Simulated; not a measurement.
# Cr2O4, r2SCAN: a self-consistent calculation at fixed positions

Program: an electronic-structure code (development build), plane waves with its own PAW datasets. The cell is a known structure type with other elements put in, at an estimated volume. It was generated, and needn't be a real material.

## Input

Lengths are in Å, energies in eV and positions fractional. Keys for the starting density, mixing and convergence are left out.

```yaml
crystal:
  lattice:
    - [4.50108263, 0.0, 0.0]
    - [0.0, 4.50108263, 0.0]
    - [0.0, 0.0, 2.95879421]
  atoms:
    - { symbol: Cr, position: [0.0, 0.0, 0.0], spin: 2.0 }
    - { symbol: Cr, position: [0.5, 0.5, 0.5], spin: 2.0 }
    - { symbol: O, position: [0.304, 0.304, 0.0] }
    - { symbol: O, position: [0.696, 0.696, 0.0] }
    - { symbol: O, position: [0.804, 0.196, 0.5] }
    - { symbol: O, position: [0.196, 0.804, 0.5] }
kpoints:
  mp_grid: { grid: [4, 4, 6], shift: [0.0, 0.0, 0.0] }
magnetization:
  spin_polarized: true
scf:
  occupations: { method: fermi_dirac, width: 0.0394 }
hamiltonian:
  pseudopotentials: { kind: paw }
  xc: r2scan
basis:
  ecutwfc: 500
```

## Result

- Free energy: -9042.3192 eV per cell, -1507.0532 eV per atom (its zero depends on the PAW datasets)
- Energy extrapolated to zero smearing: -9042.3150 eV per cell
- Valence electrons: 52
- k-points at the start of the run: 24
- Spin: collinear
- Total spin moment of the cell: about 4.0 μB

Electrons near each atom are the smooth valence density's integral over a sphere (radii in Å: Cr 1.40, O 0.95). The spheres may overlap, only waves up to 11 Å⁻¹ are summed, and the values aren't ionic charges. The spin moments are the program's own, from other spheres that don't overlap.

| Atom | Electrons | Spin moment, μB |
|---|---|---|
| Cr 1 | 14.33 | 1.92 |
| Cr 2 | 14.33 | 1.92 |
| O 3 | 5.73 | -0.15 |
| O 4 | 5.73 | -0.15 |
| O 5 | 5.73 | -0.15 |
| O 6 | 5.73 | -0.15 |

Long-wave Fourier components of the smooth valence density, as its integral over the cell times exp(-iG·r), in electrons:

| h k l | d, Å | Re | Im |
|---|---|---|---|
| 1 1 0 | 3.183 | 21.0 | 0.00 |
| 1 -1 0 | 3.183 | 21.0 | 0.00 |
| 0 1 1 | 2.472 | 10.8 | 0.00 |
| 0 1 -1 | 2.472 | 10.8 | 0.00 |
| 1 0 1 | 2.472 | 10.8 | 0.00 |
| 1 0 -1 | 2.472 | 10.8 | 0.00 |
| 0 2 0 | 2.251 | 3.94 | 0.00 |
| 2 0 0 | 2.251 | 3.94 | 0.00 |
| 1 1 1 | 2.167 | -11.9 | 0.00 |
| 1 1 -1 | 2.167 | -11.9 | 0.00 |
| 1 -1 1 | 2.167 | 11.9 | 0.00 |
| 1 -1 -1 | 2.167 | 11.9 | 0.00 |
| 1 2 0 | 2.013 | 7.27 | 0.00 |
| 1 -2 0 | 2.013 | -7.27 | 0.00 |

This state isn't known to be the ground state.
